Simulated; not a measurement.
# RbF, r2SCAN: a self-consistent calculation at fixed positions

Program: an electronic-structure code (development build), plane waves with its own PAW datasets. The cell is a known structure type with other elements put in, at an estimated volume. It was generated, and needn't be a real material.

## Input

Lengths are in Å, energies in eV and positions fractional. Keys for the starting density, mixing and convergence are left out.

```yaml
crystal:
  lattice:
    - [-2.92224, 3.099943, 0.0]
    - [2.92224, 0.0, 3.429965]
    - [2.92224, 3.099943, 0.0]
  atoms:
    - { symbol: Rb, position: [0.0, 0.0, 0.0] }
    - { symbol: F, position: [0.5, 0.0, 0.5] }
kpoints:
  mp_grid: { grid: [5, 5, 5], shift: [0.0, 0.5, 0.0] }
magnetization:
  spin_polarized: false
scf:
  occupations: { method: fermi_dirac, width: 0.0316 }
  lower_state_search: "off"
hamiltonian:
  pseudopotentials: { kind: paw }
  xc: r2scan
basis:
  ecutwfc: 500
```

## Result

- Free energy: -4090.2703 eV per cell, -2045.1352 eV per atom (its zero depends on the PAW datasets)
- Energy extrapolated to zero smearing: -4090.2703 eV per cell
- Valence electrons: 16
- k-points at the start of the run: 27
- Spin: not polarised

Electrons near each atom are the smooth valence density's integral over a sphere (radii in Å: Rb 1.40, F 0.96). The spheres may overlap, only waves up to 11 Å⁻¹ are summed, and the values aren't ionic charges.

| Atom | Electrons |
|---|---|
| Rb 1 | 7.44 |
| F 2 | 6.67 |

Long-wave Fourier components of the smooth valence density, as the integral over the cell of the density times exp(-iG·r), in electrons:

| h k l | d, Å | Re | Im |
|---|---|---|---|
| 0 0 1 | 3.615 | -1.02 | 0.00 |
| 0 1 1 | 3.615 | -1.02 | 0.00 |
| 1 0 0 | 3.615 | -1.02 | 0.00 |
| 1 -1 0 | 3.615 | -1.02 | 0.00 |
| 0 1 0 | 3.430 | 10.9 | 0.00 |
| 1 0 1 | 3.100 | 10.1 | 0.00 |
| 1 -1 -1 | 2.922 | 9.60 | 0.00 |
| 1 1 1 | 2.300 | 7.24 | 0.00 |
| 1 -1 1 | 2.300 | 7.24 | 0.00 |
| 1 0 -1 | 2.224 | 6.89 | 0.00 |
| 1 -2 -1 | 2.224 | 6.89 | 0.00 |
| 0 1 2 | 2.126 | 6.43 | 0.00 |
| 2 -1 0 | 2.126 | 6.43 | 0.00 |
| 0 1 -1 | 2.014 | -2.10 | 0.00 |

This state isn't known to be the ground state.
